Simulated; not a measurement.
# Ga2Na2As4Sc4, r2SCAN: a self-consistent calculation at fixed positions

Program: an electronic-structure code (development build), plane waves with its own PAW datasets. The cell is a known structure type with other elements put in, then strained and with its atoms displaced. It was generated, and needn't be a real material.

## Input

Lengths are in Å, energies in eV and positions fractional. Keys for the starting density, mixing and convergence are left out.

```yaml
crystal:
  lattice:
    - [-0.101264, 0.046008, 5.952838]
    - [5.999232, -0.032604, -0.103721]
    - [3.014393, 6.781726, -2.976457]
  atoms:
    - { symbol: Ga, position: [0.747135, 0.487538, 0.991445] }
    - { symbol: Ga, position: [0.267575, 0.49541, 0.988477] }
    - { symbol: Na, position: [0.279528, 0.010086, 0.010219] }
    - { symbol: Na, position: [0.743996, 0.004427, 0.986997] }
    - { symbol: As, position: [0.581357, 0.622498, 0.192843] }
    - { symbol: As, position: [0.401806, 0.404613, 0.801245] }
    - { symbol: As, position: [0.889009, 0.810532, 0.809531] }
    - { symbol: As, position: [0.084406, 0.189052, 0.201961] }
    - { symbol: Sc, position: [0.808208, 0.406232, 0.654104] }
    - { symbol: Sc, position: [0.186864, 0.602752, 0.348455] }
    - { symbol: Sc, position: [0.658484, 0.056056, 0.355946] }
    - { symbol: Sc, position: [0.314, 0.914098, 0.632368] }
kpoints:
  mp_grid: { grid: [4, 3, 3], shift: [0.5, 0.5, 0.5] }
magnetization:
  spin_polarized: false
scf:
  occupations: { method: fermi_dirac }
  lower_state_search: "off"
hamiltonian:
  pseudopotentials: { kind: paw }
  xc: r2scan
basis:
  ecutwfc: 500
```

## Result

- Free energy: -38579.9976 eV per cell, -3214.9998 eV per atom (its zero depends on the PAW datasets)
- Energy extrapolated to zero smearing: -38579.8855 eV per cell
- Valence electrons: 148
- k-points at the start of the run: 18
- Spin: not polarised

Electrons near each atom are the smooth valence density's integral over a sphere (radii in Å: Ga 1.40, Na 1.40, As 1.40, Sc 1.40). The spheres may overlap, only waves up to 11 Å⁻¹ are summed, and the values aren't ionic charges.

| Atom | Electrons |
|---|---|
| Ga 1 | 12.66 |
| Ga 2 | 12.62 |
| Na 3 | 8.69 |
| Na 4 | 8.71 |
| As 5 | 14.29 |
| As 6 | 14.57 |
| As 7 | 14.28 |
| As 8 | 14.26 |
| Sc 9 | 9.33 |
| Sc 10 | 9.30 |
| Sc 11 | 9.32 |
| Sc 12 | 9.36 |

Long-wave Fourier components of the smooth valence density, as its integral over the cell times exp(-iG·r), in electrons:

| h k l | d, Å | Re | Im |
|---|---|---|---|
| 0 0 1 | 6.820 | 35.1 | 1.11 |
| 0 1 0 | 5.510 | -15.9 | 1.77 |
| 1 0 0 | 5.484 | -5.77 | 0.20 |
| 0 1 1 | 5.469 | -17.1 | -5.92 |
| 1 0 -1 | 5.424 | 1.52 | 1.98 |
| 1 -1 -1 | 4.298 | 2.01 | -0.18 |
| 1 1 0 | 4.153 | 5.13 | -0.67 |
| 1 -1 0 | 3.666 | 16.9 | 4.21 |
| 0 1 -1 | 3.641 | -6.06 | 2.02 |
| 1 0 1 | 3.639 | -4.89 | 1.89 |
| 1 -1 -2 | 3.606 | -17.7 | -5.84 |
| 0 1 2 | 3.605 | -2.40 | -2.80 |
| 1 0 -2 | 3.587 | -0.85 | -0.94 |
| 1 1 1 | 3.553 | -20.8 | 1.83 |

This state isn't known to be the ground state.
